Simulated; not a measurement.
# Co2B2Sb, a composed functional: a self-consistent calculation at fixed positions

Program: an electronic-structure code (development build), plane waves with its own PAW datasets. The cell is a known structure type with other elements put in, at an estimated volume. It was generated, and needn't be a real material.

## Input

Lengths are in Å, energies in eV and positions fractional. Keys for the starting density, mixing and convergence are left out.

```yaml
crystal:
  lattice:
    - [0.0, 3.511036, 0.0]
    - [3.511036, 0.0, 0.0]
    - [1.755518, 1.755518, -4.676375]
  atoms:
    - { symbol: Co, position: [0.75, 0.25, 0.5] }
    - { symbol: Co, position: [0.25, 0.75, 0.5] }
    - { symbol: B, position: [0.375, 0.375, 0.25] }
    - { symbol: B, position: [0.625, 0.625, 0.75] }
    - { symbol: Sb, position: [0.0, 0.0, 0.0] }
kpoints:
  mp_grid: { grid: [6, 6, 4], shift: [0.0, 0.0, 0.5] }
magnetization:
  spin_polarized: false
scf:
  occupations: { method: fermi_dirac }
  lower_state_search: "off"
hamiltonian:
  pseudopotentials: { kind: paw }
  xc:
    exchange: { pbe: { weight: 1.0, kappa: 1.178, mu: 0.121 } }
    correlation: pbe
basis:
  ecutwfc: 420
```

## Result

- Free energy: -16877.6817 eV per cell, -3375.5363 eV per atom (its zero depends on the PAW datasets)
- Energy extrapolated to zero smearing: -16877.6264 eV per cell
- Valence electrons: 55
- k-points at the start of the run: 42
- Spin: not polarised

Electrons near each atom are the smooth valence density's integral over a sphere (radii in Å: Co 1.39, B 1.15, Sb 1.40). The spheres may overlap, only waves up to 11 Å⁻¹ are summed, and the values aren't ionic charges.

| Atom | Electrons |
|---|---|
| Co 1 | 17.30 |
| Co 2 | 17.30 |
| B 3 | 2.78 |
| B 4 | 2.78 |
| Sb 5 | 12.97 |

Long-wave Fourier components of the smooth valence density, as its integral over the cell times exp(-iG·r), in electrons:

| h k l | d, Å | Re | Im |
|---|---|---|---|
| 0 0 1 | 4.676 | -18.1 | 0.00 |
| 0 1 0 | 3.287 | 7.31 | 0.00 |
| 0 1 1 | 3.287 | 7.31 | 0.00 |
| 1 0 0 | 3.287 | 7.31 | 0.00 |
| 1 0 1 | 3.287 | 7.31 | 0.00 |
| 1 1 1 | 2.483 | -13.3 | 0.00 |
| 1 -1 0 | 2.483 | -13.3 | 0.00 |
| 0 0 2 | 2.338 | 27.0 | 0.00 |
| 0 1 2 | 2.331 | 8.10 | 0.00 |
| 0 1 -1 | 2.331 | 8.10 | 0.00 |
| 1 0 2 | 2.331 | 8.10 | 0.00 |
| 1 0 -1 | 2.331 | 8.10 | 0.00 |
| 1 1 0 | 2.193 | 27.0 | 0.00 |
| 1 1 2 | 2.193 | 27.0 | 0.00 |

This state isn't known to be the ground state.
